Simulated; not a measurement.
# Fe4Se6, r2SCAN: a self-consistent calculation at fixed positions

Program: an electronic-structure code (development build), plane waves with its own PAW datasets. The cell is a known structure type with other elements put in, at an estimated volume. It was generated, and needn't be a real material.

## Input

Lengths are in Å, energies in eV and positions fractional. Keys for the starting density, mixing and convergence are left out.

```yaml
crystal:
  lattice:
    - [3.334538, 4.745321, 0.0]
    - [3.334538, -4.745321, 0.0]
    - [0.0, 0.0, -6.891241]
  atoms:
    - { symbol: Fe, position: [0.5735, 0.4265, 0.3256] }
    - { symbol: Fe, position: [0.4265, 0.5735, 0.8256] }
    - { symbol: Fe, position: [0.0987, 0.9013, 0.0452] }
    - { symbol: Fe, position: [0.9013, 0.0987, 0.5452] }
    - { symbol: Se, position: [0.7895, 0.2105, 0.0] }
    - { symbol: Se, position: [0.2105, 0.7895, 0.5] }
    - { symbol: Se, position: [0.0644, 0.397, 0.1651] }
    - { symbol: Se, position: [0.9356, 0.603, 0.6651] }
    - { symbol: Se, position: [0.603, 0.9356, 0.1651] }
    - { symbol: Se, position: [0.397, 0.0644, 0.6651] }
kpoints:
  mp_grid: { grid: [4, 4, 3], shift: [0.0, 0.0, 0.0] }
magnetization:
  spin_polarized: false
scf:
  occupations: { method: fermi_dirac, width: 0.1262 }
  lower_state_search: "off"
hamiltonian:
  pseudopotentials: { kind: paw }
  xc: r2scan
basis:
  ecutwfc: 500
```

## Result

- Free energy: -50786.5554 eV per cell, -5078.6555 eV per atom (its zero depends on the PAW datasets)
- Energy extrapolated to zero smearing: -50785.8598 eV per cell
- Valence electrons: 160
- k-points at the start of the run: 14
- Spin: not polarised

Electrons near each atom are the smooth valence density's integral over a sphere (radii in Å: Fe 1.40, Se 1.40). The spheres may overlap, only waves up to 11 Å⁻¹ are summed, and the values aren't ionic charges.

| Atom | Electrons |
|---|---|
| Fe 1 | 14.93 |
| Fe 2 | 14.93 |
| Fe 3 | 14.93 |
| Fe 4 | 14.93 |
| Se 5 | 16.17 |
| Se 6 | 16.17 |
| Se 7 | 15.54 |
| Se 8 | 15.54 |
| Se 9 | 15.54 |
| Se 10 | 15.54 |

Long-wave Fourier components of the smooth valence density, as its integral over the cell times exp(-iG·r), in electrons:

| h k l | d, Å | Re | Im |
|---|---|---|---|
| 0 1 0 | 5.457 | 7.92 | 0.00 |
| 1 0 0 | 5.457 | 7.92 | 0.00 |
| 1 -1 0 | 4.745 | -24.7 | 0.00 |
| 0 1 1 | 4.278 | -10.9 | -7.42 |
| 0 1 -1 | 4.278 | 10.9 | -7.42 |
| 1 0 1 | 4.278 | 10.9 | 7.42 |
| 1 0 -1 | 4.278 | -10.9 | 7.42 |
| 1 -1 1 | 3.908 | 12.1 | 19.9 |
| 1 -1 -1 | 3.908 | -12.1 | 19.9 |
| 0 0 2 | 3.446 | 7.12 | -34.4 |
| 1 1 0 | 3.334 | 26.4 | 0.00 |
| 0 1 2 | 2.913 | 30.9 | -28.4 |
| 0 1 -2 | 2.913 | 30.9 | 28.4 |
| 1 0 2 | 2.913 | 30.9 | -28.4 |

This state isn't known to be the ground state.
